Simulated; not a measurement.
# Pb2W2O8, a composed functional: a self-consistent calculation at fixed positions

Program: an electronic-structure code (development build), plane waves with its own PAW datasets. The cell matches entry 9009813 of the Crystallography Open Database, at 1.000 times its volume per atom.

## Input

Lengths are in Å, energies in eV and positions fractional. Keys for the starting density, mixing and convergence are left out.

```yaml
crystal:
  lattice:
    - [-2.71642553, 2.71642553, 6.02458018]
    - [2.71642553, -2.71642553, 6.02458018]
    - [2.71642553, 2.71642553, -6.02458018]
  atoms:
    - { symbol: Pb, position: [0.875, 0.625, 0.25] }
    - { symbol: Pb, position: [0.125, 0.375, 0.75] }
    - { symbol: W, position: [0.375, 0.125, 0.25] }
    - { symbol: W, position: [0.625, 0.875, 0.75] }
    - { symbol: O, position: [0.14927, 0.27499, 0.3426] }
    - { symbol: O, position: [0.77499, 0.93239, 0.12572] }
    - { symbol: O, position: [0.43239, 0.80667, 0.1574] }
    - { symbol: O, position: [0.30667, 0.64927, 0.37428] }
    - { symbol: O, position: [0.85073, 0.72501, 0.6574] }
    - { symbol: O, position: [0.22501, 0.06761, 0.87428] }
    - { symbol: O, position: [0.56761, 0.19333, 0.8426] }
    - { symbol: O, position: [0.69333, 0.35073, 0.62572] }
kpoints:
  mp_grid: { grid: [4, 4, 5], shift: [0.0, 0.0, 0.0] }
magnetization:
  spin_polarized: false
scf:
  occupations: { method: tetrahedron }
  lower_state_search: "off"
hamiltonian:
  pseudopotentials: { kind: paw }
  xc: { exchange: { slater: 0.15, rpbe: 0.85 }, correlation: pbe }
basis:
  ecutwfc: 420
```

## Result

- Free energy: -48938.0267 eV per cell, -4078.1689 eV per atom (its zero depends on the PAW datasets)
- Valence electrons: 104
- k-points at the start of the run: 42
- Spin: not polarised

Electrons near each atom are the smooth valence density's integral over a sphere (radii in Å: Pb 1.40, W 1.40, O 0.95). The spheres may overlap, only waves up to 11 Å⁻¹ are summed, and the values aren't ionic charges.

| Atom | Electrons |
|---|---|
| Pb 1 | 11.78 |
| Pb 2 | 11.78 |
| W 3 | 13.88 |
| W 4 | 13.88 |
| O 5 | 5.74 |
| O 6 | 5.74 |
| O 7 | 5.74 |
| O 8 | 5.74 |
| O 9 | 5.74 |
| O 10 | 5.74 |
| O 11 | 5.74 |
| O 12 | 5.74 |

Long-wave Fourier components of the smooth valence density, as its integral over the cell times exp(-iG·r), in electrons:

| h k l | d, Å | Re | Im |
|---|---|---|---|
| 0 1 0 | 4.953 | 5.37 | 0.00 |
| 0 1 -1 | 4.953 | 5.37 | 0.00 |
| 1 0 0 | 4.953 | -5.37 | 0.00 |
| 1 0 -1 | 4.953 | 5.37 | 0.00 |
| 0 2 -1 | 3.239 | 32.6 | 0.00 |
| 1 1 0 | 3.239 | -32.6 | 0.00 |
| 1 1 -2 | 3.239 | 32.6 | 0.00 |
| 2 0 -1 | 3.239 | -32.6 | 0.00 |
| 1 2 -2 | 3.230 | 6.48 | 0.00 |
| 1 2 -1 | 3.230 | -6.48 | 0.00 |
| 2 1 -1 | 3.230 | -6.48 | 0.00 |
| 2 1 -2 | 3.230 | -6.48 | 0.00 |
| 2 2 -2 | 3.012 | -10.7 | 0.00 |
| 1 -1 1 | 2.716 | -6.42 | 0.00 |

This state isn't known to be the ground state.
